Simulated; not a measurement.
# Zn6As4, a composed functional: a self-consistent calculation at fixed positions

Program: an electronic-structure code (development build), plane waves with its own PAW datasets. The cell is strained, with displaced atoms. It was generated, and needn't be a real material.

## Input

Lengths are in Å, energies in eV and positions fractional. Keys for the starting density, mixing and convergence are left out.

```yaml
crystal:
  lattice:
    - [5.664239, 0.018095, -0.018157]
    - [0.018095, 5.668734, 0.0013]
    - [-0.018157, 0.0013, 5.660331]
  atoms:
    - { symbol: Zn, position: [0.990274, 0.490451, 0.50724] }
    - { symbol: Zn, position: [0.010107, 0.519516, 0.003402] }
    - { symbol: Zn, position: [0.533939, 0.029547, 0.48958] }
    - { symbol: Zn, position: [0.99873, 0.013817, 0.48559] }
    - { symbol: Zn, position: [0.478757, 0.027671, 0.040433] }
    - { symbol: Zn, position: [0.51846, 0.490924, 0.018458] }
    - { symbol: As, position: [0.241599, 0.24371, 0.24162] }
    - { symbol: As, position: [0.272014, 0.75953, 0.755785] }
    - { symbol: As, position: [0.766919, 0.733918, 0.255312] }
    - { symbol: As, position: [0.756353, 0.249686, 0.738573] }
kpoints:
  mp_grid: { grid: [2, 2, 2], shift: [0, 0, 0] }
magnetization:
  spin_polarized: false
scf:
  occupations: { method: fermi_dirac }
hamiltonian:
  pseudopotentials: { kind: paw }
  xc:
    exchange: pbe
    correlation: pbe
    exx: [{ coeff: 0.386, omega: 1.02 }, { coeff: 0.07 }]
basis:
  ecutwfc: 420
```

## Result

The hybrid ran on the mesh above. Its free energy and density were then corrected to a 3×3×3 mesh, by adding the change that a PBE run showed between the two meshes.

- Free energy: -39340.0098 eV per cell, -3934.0010 eV per atom (its zero depends on the PAW datasets)
- Valence electrons: 132
- k-points at the start of the run: 8
- Spin: not polarised

Electrons near each atom are the smooth valence density's integral over a sphere (radii in Å: Zn 1.40, As 1.40). The spheres may overlap, only waves up to 11 Å⁻¹ are summed, and the values aren't ionic charges.

| Atom | Electrons |
|---|---|
| Zn 1 | 11.50 |
| Zn 2 | 11.47 |
| Zn 3 | 11.55 |
| Zn 4 | 11.53 |
| Zn 5 | 11.60 |
| Zn 6 | 11.44 |
| As 7 | 14.59 |
| As 8 | 14.25 |
| As 9 | 14.45 |
| As 10 | 14.46 |

Long-wave Fourier components of the smooth valence density, as its integral over the cell times exp(-iG·r), in electrons:

| h k l | d, Å | Re | Im |
|---|---|---|---|
| 0 1 0 | 5.669 | -0.27 | -4.69 |
| 1 0 0 | 5.664 | 1.17 | 2.16 |
| 0 0 1 | 5.660 | -0.56 | -5.23 |
| 1 1 0 | 4.020 | -18.2 | -0.41 |
| 1 0 -1 | 4.017 | -18.6 | -6.20 |
| 0 1 1 | 4.006 | -19.6 | 0.98 |
| 0 1 -1 | 4.004 | -18.3 | 4.00 |
| 1 -1 0 | 3.994 | -18.9 | -4.84 |
| 1 0 1 | 3.991 | -19.0 | -5.32 |
| 1 1 -1 | 3.284 | -2.81 | -43.5 |
| 1 -1 -1 | 3.271 | 5.32 | 36.0 |
| 1 1 1 | 3.271 | 0.91 | 42.8 |
| 1 -1 1 | 3.256 | -2.98 | -47.2 |
| 0 2 0 | 2.834 | 9.04 | -8.92 |

This state isn't known to be the ground state.
